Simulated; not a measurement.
# La3Mg3Au3, PBE with spin-orbit coupling: a self-consistent calculation at fixed positions

Program: an electronic-structure code (development build), plane waves with its own PAW datasets. The cell matches entry 7704961 of the Crystallography Open Database, at 1.008 times its volume per atom.

## Input

Lengths are in Å, energies in eV and positions fractional. Keys for the starting density, mixing and convergence are left out.

```yaml
crystal:
  lattice:
    - [7.818152, 0.0, 0.0]
    - [-3.909076, 6.770718, 0.0]
    - [0.0, 0.0, 4.265914]
  atoms:
    - { symbol: La, position: [0.58449, 0.0, 0.0] }
    - { symbol: La, position: [0.41551, 0.41551, 0.0] }
    - { symbol: La, position: [0.0, 0.58449, 0.0] }
    - { symbol: Mg, position: [0.239, 0.0, 0.5] }
    - { symbol: Mg, position: [0.761, 0.761, 0.5] }
    - { symbol: Mg, position: [0.0, 0.239, 0.5] }
    - { symbol: Au, position: [0.3333, 0.6667, 0.5] }
    - { symbol: Au, position: [0.6667, 0.3333, 0.5] }
    - { symbol: Au, position: [0.0, 0.0, 0.0] }
kpoints:
  mp_grid: { grid: [3, 3, 4], shift: [0.0, 0.0, 0.5] }
magnetization:
  noncollinear: true
  spin_orbit: true
scf:
  occupations: { method: fermi_dirac }
hamiltonian:
  pseudopotentials: { kind: paw_fr }
  xc: pbe
basis:
  ecutwfc: 420
```

## Result

- Free energy: -64104.4611 eV per cell, -7122.7179 eV per atom (its zero depends on the PAW datasets)
- Energy extrapolated to zero smearing: -64104.3259 eV per cell
- Valence electrons: 120
- k-points at the start of the run: 8
- Spin: spinor wavefunctions, with every site's spin moment under 0.01 μB

Electrons near each atom are the smooth valence density's integral over a sphere (radii in Å: La 1.40, Mg 1.40, Au 1.40). The spheres may overlap, only waves up to 11 Å⁻¹ are summed, and the values aren't ionic charges.

| Atom | Electrons |
|---|---|
| La 1 | 8.19 |
| La 2 | 8.19 |
| La 3 | 8.19 |
| Mg 4 | 8.98 |
| Mg 5 | 8.98 |
| Mg 6 | 8.98 |
| Au 7 | 17.89 |
| Au 8 | 17.89 |
| Au 9 | 17.89 |

Long-wave Fourier components of the smooth valence density, as its integral over the cell times exp(-iG·r), in electrons:

| h k l | d, Å | Re | Im |
|---|---|---|---|
| 1 -1 0 | 6.771 | 4.05 | 0.00 |
| 1 0 0 | 6.771 | 4.07 | 0.00 |
| 0 1 0 | 6.771 | 4.07 | 0.00 |
| 0 0 1 | 4.266 | -20.3 | 0.00 |
| 2 -1 0 | 3.909 | 28.6 | 3.81 |
| 1 -2 0 | 3.909 | 28.6 | -3.81 |
| 1 1 0 | 3.909 | 28.6 | -3.81 |
| 1 -1 1 | 3.609 | 14.5 | 0.00 |
| 1 -1 -1 | 3.609 | 14.5 | 0.00 |
| 0 1 1 | 3.609 | 14.5 | 0.00 |
| 0 1 -1 | 3.609 | 14.5 | 0.00 |
| 1 0 1 | 3.609 | 14.5 | 0.00 |
| 1 0 -1 | 3.609 | 14.5 | 0.00 |
| 2 -2 0 | 3.385 | 2.17 | 0.00 |

This state isn't known to be the ground state.
